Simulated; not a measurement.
# P2Ag2Y, r2SCAN: a self-consistent calculation at fixed positions

Program: an electronic-structure code (development build), plane waves with its own PAW datasets. The cell is a known structure type with other elements put in, at an estimated volume. It was generated, and needn't be a real material.

## Input

Lengths are in Å, energies in eV and positions fractional. Keys for the starting density, mixing and convergence are left out.

```yaml
crystal:
  lattice:
    - [0.0, 4.070615, 0.0]
    - [4.070615, 0.0, 0.0]
    - [2.035307, 2.035307, -4.921868]
  atoms:
    - { symbol: P, position: [0.375, 0.375, 0.25] }
    - { symbol: P, position: [0.625, 0.625, 0.75] }
    - { symbol: Ag, position: [0.75, 0.25, 0.5] }
    - { symbol: Ag, position: [0.25, 0.75, 0.5] }
    - { symbol: "Y", position: [0.0, 0.0, 0.0] }
kpoints:
  mp_grid: { grid: [5, 5, 4], shift: [0.0, 0.0, 0.5] }
magnetization:
  spin_polarized: false
scf:
  occupations: { method: methfessel_paxton, width: 0.2783 }
  lower_state_search: "off"
hamiltonian:
  pseudopotentials: { kind: paw }
  xc: r2scan
basis:
  ecutwfc: 500
```

## Result

- Free energy: -20586.4995 eV per cell, -4117.2999 eV per atom (its zero depends on the PAW datasets)
- Energy extrapolated to zero smearing: -20586.4975 eV per cell
- Valence electrons: 59
- k-points at the start of the run: 30
- Spin: not polarised

Electrons near each atom are the smooth valence density's integral over a sphere (radii in Å: P 1.39, Ag 1.40, Y 1.40). The spheres may overlap, only waves up to 11 Å⁻¹ are summed, and the values aren't ionic charges.

| Atom | Electrons |
|---|---|
| P 1 | 5.05 |
| P 2 | 5.05 |
| Ag 3 | 18.67 |
| Ag 4 | 18.67 |
| Y 5 | 8.84 |

Long-wave Fourier components of the smooth valence density, as its integral over the cell times exp(-iG·r), in electrons:

| h k l | d, Å | Re | Im |
|---|---|---|---|
| 0 0 1 | 4.922 | -24.2 | 0.00 |
| 0 1 0 | 3.762 | 2.77 | 0.00 |
| 0 1 1 | 3.762 | 2.77 | 0.00 |
| 1 0 0 | 3.762 | 2.77 | 0.00 |
| 1 0 1 | 3.762 | 2.77 | 0.00 |
| 1 1 1 | 2.878 | -16.3 | 0.00 |
| 1 -1 0 | 2.878 | -16.3 | 0.00 |
| 0 1 2 | 2.555 | 5.87 | 0.00 |
| 0 1 -1 | 2.555 | 5.86 | 0.00 |
| 1 0 -1 | 2.555 | 5.86 | 0.00 |
| 1 0 2 | 2.555 | 5.87 | 0.00 |
| 1 1 0 | 2.485 | 25.6 | 0.00 |
| 1 1 2 | 2.485 | 25.6 | 0.00 |
| 1 -1 -1 | 2.485 | 25.6 | 0.00 |

This state isn't known to be the ground state.
